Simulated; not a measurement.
# Cu6P2Fe6, r2SCAN: a self-consistent calculation at fixed positions

Program: an electronic-structure code (development build), plane waves with its own PAW datasets. The cell is a known structure type with other elements put in, at an estimated volume. It was generated, and needn't be a real material.

## Input

Lengths are in Å, energies in eV and positions fractional. Keys for the starting density, mixing and convergence are left out.

```yaml
crystal:
  lattice:
    - [3.126349, 5.414993, 0.0]
    - [-3.126349, 5.414993, 0.0]
    - [0.0, 0.0, 5.843114]
  atoms:
    - { symbol: Cu, position: [0.0, 0.0, 0.5] }
    - { symbol: Cu, position: [0.5, 0.5, 0.0] }
    - { symbol: Cu, position: [0.0, 0.5, 0.0] }
    - { symbol: Cu, position: [0.5, 0.0, 0.0] }
    - { symbol: Cu, position: [0.3333, 0.3334, 0.4935] }
    - { symbol: Cu, position: [0.6667, 0.6666, 0.5065] }
    - { symbol: P, position: [0.3333, 0.3334, 0.8403] }
    - { symbol: P, position: [0.6667, 0.6666, 0.1597] }
    - { symbol: Fe, position: [0.1669, 0.1655, 0.3316] }
    - { symbol: Fe, position: [0.6676, 0.1669, 0.3316] }
    - { symbol: Fe, position: [0.1655, 0.6676, 0.3316] }
    - { symbol: Fe, position: [0.8331, 0.8345, 0.6684] }
    - { symbol: Fe, position: [0.3324, 0.8331, 0.6684] }
    - { symbol: Fe, position: [0.8345, 0.3324, 0.6684] }
kpoints:
  mp_grid: { grid: [4, 4, 3], shift: [0.0, 0.0, 0.0] }
magnetization:
  spin_polarized: false
scf:
  occupations: { method: fermi_dirac }
  lower_state_search: "off"
hamiltonian:
  pseudopotentials: { kind: paw }
  xc: r2scan
basis:
  ecutwfc: 500
```

## Result

- Free energy: -68193.4245 eV per cell, -4870.9589 eV per atom (its zero depends on the PAW datasets)
- Energy extrapolated to zero smearing: -68192.9068 eV per cell
- Valence electrons: 220
- k-points at the start of the run: 26
- Spin: not polarised

Electrons near each atom are the smooth valence density's integral over a sphere (radii in Å: Cu 1.40, P 1.39, Fe 1.40). The spheres may overlap, only waves up to 11 Å⁻¹ are summed, and the values aren't ionic charges.

| Atom | Electrons |
|---|---|
| Cu 1 | 20.72 |
| Cu 2 | 19.23 |
| Cu 3 | 19.23 |
| Cu 4 | 19.23 |
| Cu 5 | 19.81 |
| Cu 6 | 19.81 |
| P 7 | 5.72 |
| P 8 | 5.72 |
| Fe 9 | 16.01 |
| Fe 10 | 16.01 |
| Fe 11 | 16.01 |
| Fe 12 | 16.01 |
| Fe 13 | 16.01 |
| Fe 14 | 16.01 |

Long-wave Fourier components of the smooth valence density, as its integral over the cell times exp(-iG·r), in electrons:

| h k l | d, Å | Re | Im |
|---|---|---|---|
| 0 0 1 | 5.843 | -38.6 | 0.00 |
| 0 1 0 | 5.415 | -6.43 | 0.00 |
| 1 0 0 | 5.415 | -6.41 | 0.00 |
| 1 1 0 | 5.415 | -6.41 | 0.00 |
| 0 1 1 | 3.972 | -40.8 | 0.00 |
| 0 1 -1 | 3.972 | -7.59 | 0.00 |
| 1 0 1 | 3.972 | -40.8 | 0.00 |
| 1 0 -1 | 3.972 | -7.61 | 0.00 |
| 1 1 1 | 3.972 | -7.61 | 0.00 |
| 1 1 -1 | 3.972 | -40.8 | 0.00 |
| 1 -1 0 | 3.126 | 10.1 | 0.00 |
| 2 1 0 | 3.126 | 10.1 | 0.00 |
| 1 2 0 | 3.126 | 10.1 | 0.00 |
| 0 0 2 | 2.922 | 50.2 | 0.00 |

This state isn't known to be the ground state.
